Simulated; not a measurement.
# Ba2Ag4S4, r2SCAN: a self-consistent calculation at fixed positions

Program: an electronic-structure code (development build), plane waves with its own PAW datasets. The cell is a known structure type with other elements put in, at an estimated volume. It was generated, and needn't be a real material.

## Input

Lengths are in Å, energies in eV and positions fractional. Keys for the starting density, mixing and convergence are left out.

```yaml
crystal:
  lattice:
    - [0.0, 6.400216, 0.0]
    - [6.400216, 0.0, 0.0]
    - [3.200108, 3.200108, -6.404102]
  atoms:
    - { symbol: Ba, position: [0.375, 0.625, 0.75] }
    - { symbol: Ba, position: [0.625, 0.375, 0.25] }
    - { symbol: Ag, position: [0.0, 0.5, 0.5] }
    - { symbol: Ag, position: [0.5, 0.0, 0.0] }
    - { symbol: Ag, position: [0.0, 0.0, 0.5] }
    - { symbol: Ag, position: [0.0, 0.0, 0.0] }
    - { symbol: S, position: [0.1303, 0.3803, 0.2394] }
    - { symbol: S, position: [0.3803, 0.1303, 0.7394] }
    - { symbol: S, position: [0.8697, 0.6197, 0.7606] }
    - { symbol: S, position: [0.6197, 0.8697, 0.2606] }
kpoints:
  mp_grid: { grid: [3, 3, 3], shift: [0.0, 0.0, 0.0] }
magnetization:
  spin_polarized: false
scf:
  occupations: { method: fermi_dirac }
  lower_state_search: "off"
hamiltonian:
  pseudopotentials: { kind: paw }
  xc: r2scan
basis:
  ecutwfc: 500
```

## Result

- Free energy: -45978.5247 eV per cell, -4597.8525 eV per atom (its zero depends on the PAW datasets)
- Energy extrapolated to zero smearing: -45978.5247 eV per cell
- Valence electrons: 120
- k-points at the start of the run: 6
- Spin: not polarised

Electrons near each atom are the smooth valence density's integral over a sphere (radii in Å: Ba 1.40, Ag 1.40, S 1.32). The spheres may overlap, only waves up to 11 Å⁻¹ are summed, and the values aren't ionic charges.

| Atom | Electrons |
|---|---|
| Ba 1 | 7.34 |
| Ba 2 | 7.34 |
| Ag 3 | 18.19 |
| Ag 4 | 18.19 |
| Ag 5 | 18.19 |
| Ag 6 | 18.19 |
| S 7 | 5.50 |
| S 8 | 5.50 |
| S 9 | 5.50 |
| S 10 | 5.50 |

Long-wave Fourier components of the smooth valence density, as the integral over the cell of the density times exp(-iG·r), in electrons:

| h k l | d, Å | Re | Im |
|---|---|---|---|
| 0 1 0 | 5.725 | 23.2 | 0.00 |
| 1 0 0 | 5.725 | 23.2 | 0.00 |
| 0 1 1 | 5.725 | 23.2 | 0.00 |
| 1 0 1 | 5.725 | -23.2 | 0.00 |
| 1 1 0 | 3.696 | -4.88 | 0.00 |
| 1 -1 1 | 3.696 | 4.88 | 0.00 |
| 1 -1 -1 | 3.696 | -4.88 | 0.00 |
| 1 1 2 | 3.696 | 4.88 | 0.00 |
| 0 1 -1 | 3.552 | 33.4 | 0.00 |
| 1 0 -1 | 3.552 | -33.4 | 0.00 |
| 0 1 2 | 3.552 | 33.4 | 0.00 |
| 1 0 2 | 3.552 | 33.4 | 0.00 |
| 0 0 2 | 3.202 | 33.2 | 0.00 |
| 0 2 1 | 3.200 | 19.4 | 0.00 |

This state isn't known to be the ground state.
